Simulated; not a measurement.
# Ti2Gd2Si2, PBE: a self-consistent calculation at fixed positions

Program: an electronic-structure code (development build), plane waves with its own PAW datasets. The cell is disordered. It was generated, and needn't be a real material.

## Input

Lengths are in Å, energies in eV and positions fractional. Keys for the starting density, mixing and convergence are left out.

```yaml
crystal:
  lattice:
    - [4.179913, 1.057239, 0.22578]
    - [-1.04755, 5.891589, 0.021221]
    - [1.199453, 0.339577, 5.307476]
  atoms:
    - { symbol: Ti, position: [0.099699, 0.742297, 0.466795] }
    - { symbol: Ti, position: [0.477875, 0.900541, 0.767908] }
    - { symbol: Gd, position: [0.787844, 0.054108, 0.146291] }
    - { symbol: Gd, position: [0.080565, 0.243157, 0.568551] }
    - { symbol: Si, position: [0.225303, 0.563281, 0.024953] }
    - { symbol: Si, position: [0.547391, 0.513878, 0.595545] }
kpoints:
  mp_grid: { grid: [4, 3, 4], shift: [0.5, 0.0, 0.0] }
magnetization:
  spin_polarized: false
scf:
  occupations: { method: fermi_dirac, width: 0.0148 }
  lower_state_search: "off"
hamiltonian:
  pseudopotentials: { kind: paw }
  xc: pbe
basis:
  ecutwfc: 420
```

## Result

- Free energy: -24919.8730 eV per cell, -4153.3122 eV per atom (its zero depends on the PAW datasets)
- Energy extrapolated to zero smearing: -24919.8567 eV per cell
- Valence electrons: 68
- k-points at the start of the run: 24
- Spin: not polarised

Electrons near each atom are the smooth valence density's integral over a sphere (radii in Å: Ti 1.40, Gd 1.40, Si 1.40). The spheres may overlap, only waves up to 11 Å⁻¹ are summed, and the values aren't ionic charges.

| Atom | Electrons |
|---|---|
| Ti 1 | 10.93 |
| Ti 2 | 10.96 |
| Gd 3 | 15.92 |
| Gd 4 | 16.10 |
| Si 5 | 3.22 |
| Si 6 | 3.59 |

Long-wave Fourier components of the smooth valence density, as its integral over the cell times exp(-iG·r), in electrons:

| h k l | d, Å | Re | Im |
|---|---|---|---|
| 0 1 0 | 5.968 | 17.3 | -2.52 |
| 0 0 1 | 5.235 | -12.8 | 3.46 |
| 1 0 0 | 4.136 | 11.3 | -1.62 |
| 0 1 1 | 3.948 | 6.54 | -1.29 |
| 0 1 -1 | 3.923 | 9.10 | 4.66 |
| 1 0 1 | 3.800 | -2.43 | 6.70 |
| 1 1 0 | 3.512 | 1.69 | 1.38 |
| 1 1 1 | 3.307 | 21.9 | -3.10 |
| 1 -1 0 | 3.298 | -6.30 | 19.4 |
| 1 -1 1 | 3.113 | -3.19 | 3.84 |
| 0 2 0 | 2.984 | -5.26 | -2.21 |
| 1 0 -1 | 2.879 | -21.7 | 20.1 |
| 1 1 -1 | 2.638 | -13.0 | 18.1 |
| 0 0 2 | 2.618 | 4.18 | -12.9 |

This state isn't known to be the ground state.
